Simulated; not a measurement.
# Te2O4H4, a composed functional: a self-consistent calculation at fixed positions

Program: an electronic-structure code (development build), plane waves with its own PAW datasets. The cell is a known structure type with other elements put in, then strained and with its atoms displaced. It was generated, and needn't be a real material.

## Input

Lengths are in Å, energies in eV and positions fractional. Keys for the starting density, mixing and convergence are left out.

```yaml
crystal:
  lattice:
    - [3.313428, -0.118011, -0.020377]
    - [1.868803, -5.657904, -0.06564]
    - [0.036345, -0.055031, -6.02041]
  atoms:
    - { symbol: Te, position: [0.196114, 0.630288, 0.750213] }
    - { symbol: Te, position: [0.844634, 0.371404, 0.263265] }
    - { symbol: O, position: [0.579369, 0.880845, 0.746413] }
    - { symbol: O, position: [0.438576, 0.115015, 0.245062] }
    - { symbol: O, position: [0.791011, 0.399131, 0.784705] }
    - { symbol: O, position: [0.176602, 0.600207, 0.31009] }
    - { symbol: H, position: [0.499106, 0.981415, 0.584604] }
    - { symbol: H, position: [0.487446, 0.006495, 0.087379] }
    - { symbol: H, position: [0.89781, 0.208777, 0.814896] }
    - { symbol: H, position: [0.08064, 0.800207, 0.312119] }
kpoints:
  mp_grid: { grid: [6, 3, 3], shift: [0.0, 0.5, 0.0] }
magnetization:
  spin_polarized: false
scf:
  occupations: { method: fermi_dirac }
  lower_state_search: "off"
hamiltonian:
  pseudopotentials: { kind: paw }
  xc: { exchange: r2scan, correlation: pbe }
basis:
  ecutwfc: 500
```

## Result

- Free energy: -16318.4697 eV per cell, -1631.8470 eV per atom (its zero depends on the PAW datasets)
- Energy extrapolated to zero smearing: -16318.4484 eV per cell
- Valence electrons: 60
- k-points at the start of the run: 28
- Spin: not polarised

Electrons near each atom are the smooth valence density's integral over a sphere (radii in Å: Te 1.40, O 0.95, H 0.66). The spheres may overlap, only waves up to 11 Å⁻¹ are summed, and the values aren't ionic charges.

| Atom | Electrons |
|---|---|
| Te 1 | 14.26 |
| Te 2 | 14.24 |
| O 3 | 5.79 |
| O 4 | 5.78 |
| O 5 | 5.87 |
| O 6 | 5.83 |
| H 7 | 0.74 |
| H 8 | 0.70 |
| H 9 | 0.79 |
| H 10 | 0.71 |

Long-wave Fourier components of the smooth valence density, as its integral over the cell times exp(-iG·r), in electrons:

| h k l | d, Å | Re | Im |
|---|---|---|---|
| 0 0 1 | 6.019 | -1.88 | 0.30 |
| 0 1 0 | 5.587 | -17.1 | 0.22 |
| 0 1 1 | 4.133 | -15.6 | -1.98 |
| 0 1 -1 | 4.058 | 17.9 | -1.47 |
| 1 1 0 | 3.236 | 0.17 | -0.31 |
| 1 0 0 | 3.109 | 3.50 | -0.25 |
| 0 0 2 | 3.010 | -34.3 | 5.70 |
| 1 1 1 | 2.869 | -5.84 | 1.24 |
| 1 1 -1 | 2.831 | 5.52 | -4.74 |
| 0 2 0 | 2.794 | 2.49 | 0.18 |
| 1 0 1 | 2.768 | 2.97 | -0.76 |
| 1 0 -1 | 2.756 | -4.75 | 4.13 |
| 0 1 2 | 2.670 | 10.9 | -5.20 |
| 0 1 -2 | 2.630 | 10.0 | 5.58 |

This state isn't known to be the ground state.
